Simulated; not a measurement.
# SnTiCo2, PBEsol with spin-orbit coupling: a self-consistent calculation at fixed positions

Program: an electronic-structure code (development build), plane waves with its own PAW datasets. The cell is a known structure type with other elements put in, at an estimated volume. It was generated, and needn't be a real material.

## Input

Lengths are in Å, energies in eV and positions fractional. Keys for the starting density, mixing and convergence are left out.

```yaml
crystal:
  lattice:
    - [0.0, 3.027235, 3.027235]
    - [3.027235, 0.0, 3.027235]
    - [3.027235, 3.027235, 0.0]
  atoms:
    - { symbol: Sn, position: [0.0, 0.0, 0.0] }
    - { symbol: Ti, position: [0.5, 0.5, 0.5] }
    - { symbol: Co, position: [0.25, 0.25, 0.25] }
    - { symbol: Co, position: [0.75, 0.75, 0.75] }
kpoints:
  mp_grid: { grid: [5, 5, 5], shift: [0.0, 0.0, 0.0] }
magnetization:
  noncollinear: true
  spin_orbit: true
scf:
  occupations: { method: gaussian, width: 0.1681 }
hamiltonian:
  pseudopotentials: { kind: paw_fr }
  xc: pbesol
basis:
  ecutwfc: 420
```

## Result

- Free energy: -18613.8022 eV per cell, -4653.4505 eV per atom (its zero depends on the PAW datasets)
- Energy extrapolated to zero smearing: -18613.7624 eV per cell
- Valence electrons: 60
- k-points at the start of the run: 10
- Spin: spinor wavefunctions, with every site's spin moment under 0.01 μB

Electrons near each atom are the smooth valence density's integral over a sphere (radii in Å: Sn 1.40, Ti 1.40, Co 1.39). The spheres may overlap, only waves up to 11 Å⁻¹ are summed, and the values aren't ionic charges.

| Atom | Electrons |
|---|---|
| Sn 1 | 12.71 |
| Ti 2 | 11.13 |
| Co 3 | 16.88 |
| Co 4 | 16.88 |

Long-wave Fourier components of the smooth valence density, as its integral over the cell times exp(-iG·r), in electrons:

| h k l | d, Å | Re | Im |
|---|---|---|---|
| 0 0 1 | 3.495 | 1.06 | 0.00 |
| 0 1 0 | 3.495 | 1.06 | 0.00 |
| 1 0 0 | 3.495 | 1.06 | 0.00 |
| 1 1 1 | 3.495 | 1.06 | 0.00 |
| 0 1 1 | 3.027 | -9.86 | 0.00 |
| 1 0 1 | 3.027 | -9.86 | 0.00 |
| 1 1 0 | 3.027 | -9.86 | 0.00 |
| 0 1 -1 | 2.141 | 31.1 | 0.00 |
| 1 0 -1 | 2.141 | 31.1 | 0.00 |
| 1 1 2 | 2.141 | 31.1 | 0.00 |
| 1 2 1 | 2.141 | 31.1 | 0.00 |
| 1 -1 0 | 2.141 | 31.1 | 0.00 |
| 2 1 1 | 2.141 | 31.1 | 0.00 |
| 0 1 2 | 1.825 | 0.36 | 0.00 |

A later search on this cell and these settings reached a state 42 meV per atom lower, so the state above isn't the ground state.
